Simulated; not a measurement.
# Mn2S4K4, r2SCAN: a self-consistent calculation at fixed positions

Program: an electronic-structure code (development build), plane waves with its own PAW datasets. The cell is a known structure type with other elements put in, then strained and with its atoms displaced. It was generated, and needn't be a real material.

## Input

Lengths are in Å, energies in eV and positions fractional. Keys for the starting density, mixing and convergence are left out.

```yaml
crystal:
  lattice:
    - [0.027418, -0.014673, 5.897035]
    - [7.085739, -0.084332, 0.032441]
    - [3.45259, 6.265531, -2.94806]
  atoms:
    - { symbol: Mn, position: [0.25939, 0.013313, 0.998802] }
    - { symbol: Mn, position: [0.717843, 0.996372, 0.990181] }
    - { symbol: S, position: [0.912177, 0.262899, 0.820918] }
    - { symbol: S, position: [0.090995, 0.726197, 0.196146] }
    - { symbol: S, position: [0.590018, 0.101516, 0.191012] }
    - { symbol: S, position: [0.385925, 0.931124, 0.801106] }
    - { symbol: K, position: [0.139957, 0.199544, 0.309985] }
    - { symbol: K, position: [0.832889, 0.804833, 0.697456] }
    - { symbol: K, position: [0.334558, 0.478401, 0.69608] }
    - { symbol: K, position: [0.657191, 0.501229, 0.332149] }
  symmetry: { detect: false, time_reversal: true }
kpoints:
  mp_grid: { grid: [4, 3, 3], shift: [0.0, 0.5, 0.5] }
magnetization:
  spin_polarized: true
scf:
  occupations: { method: fermi_dirac }
  lower_state_search: "off"
hamiltonian:
  pseudopotentials: { kind: paw }
  xc: r2scan
basis:
  ecutwfc: 500
```

## Result

- Free energy: -17613.7278 eV per cell, -1761.3728 eV per atom (its zero depends on the PAW datasets)
- Energy extrapolated to zero smearing: -17613.7278 eV per cell
- Valence electrons: 90
- k-points at the start of the run: 19
- Spin: collinear
- Total spin moment of the cell: about 0.0 μB

Electrons near each atom are the smooth valence density's integral over a sphere (radii in Å: Mn 1.40, S 1.32, K 1.40). The spheres may overlap, only waves up to 11 Å⁻¹ are summed, and the values aren't ionic charges. The spin moments are the program's own, from other spheres that don't overlap.

| Atom | Electrons | Spin moment, μB |
|---|---|---|
| Mn 1 | 14.72 | -3.66 |
| Mn 2 | 14.61 | 3.65 |
| S 3 | 5.51 | -0.01 |
| S 4 | 5.40 | 0.00 |
| S 5 | 5.49 | 0.00 |
| S 6 | 5.61 | 0.00 |
| K 7 | 7.84 | 0.00 |
| K 8 | 7.83 | 0.00 |
| K 9 | 7.85 | 0.00 |
| K 10 | 7.84 | 0.00 |

Long-wave Fourier components of the smooth valence density, as its integral over the cell times exp(-iG·r), in electrons:

| h k l | d, Å | Re | Im |
|---|---|---|---|
| 0 0 1 | 6.299 | 23.1 | 1.43 |
| 0 1 0 | 6.239 | 24.5 | -2.82 |
| 0 1 1 | 6.112 | 26.1 | 0.47 |
| 1 0 -1 | 5.351 | -2.56 | -0.17 |
| 1 0 0 | 5.331 | -2.34 | -0.43 |
| 1 1 0 | 4.553 | -5.83 | 0.01 |
| 1 -1 -1 | 4.512 | -2.04 | -1.27 |
| 1 1 -1 | 3.724 | 2.59 | 2.34 |
| 1 -1 0 | 3.688 | 4.75 | -0.39 |
| 1 1 1 | 3.657 | -10.5 | -0.92 |
| 0 1 -1 | 3.651 | 34.4 | -2.12 |
| 1 -1 -2 | 3.648 | -6.47 | -1.51 |
| 0 1 2 | 3.575 | 32.1 | -0.15 |
| 0 2 1 | 3.542 | 3.94 | 0.11 |

This state isn't known to be the ground state.
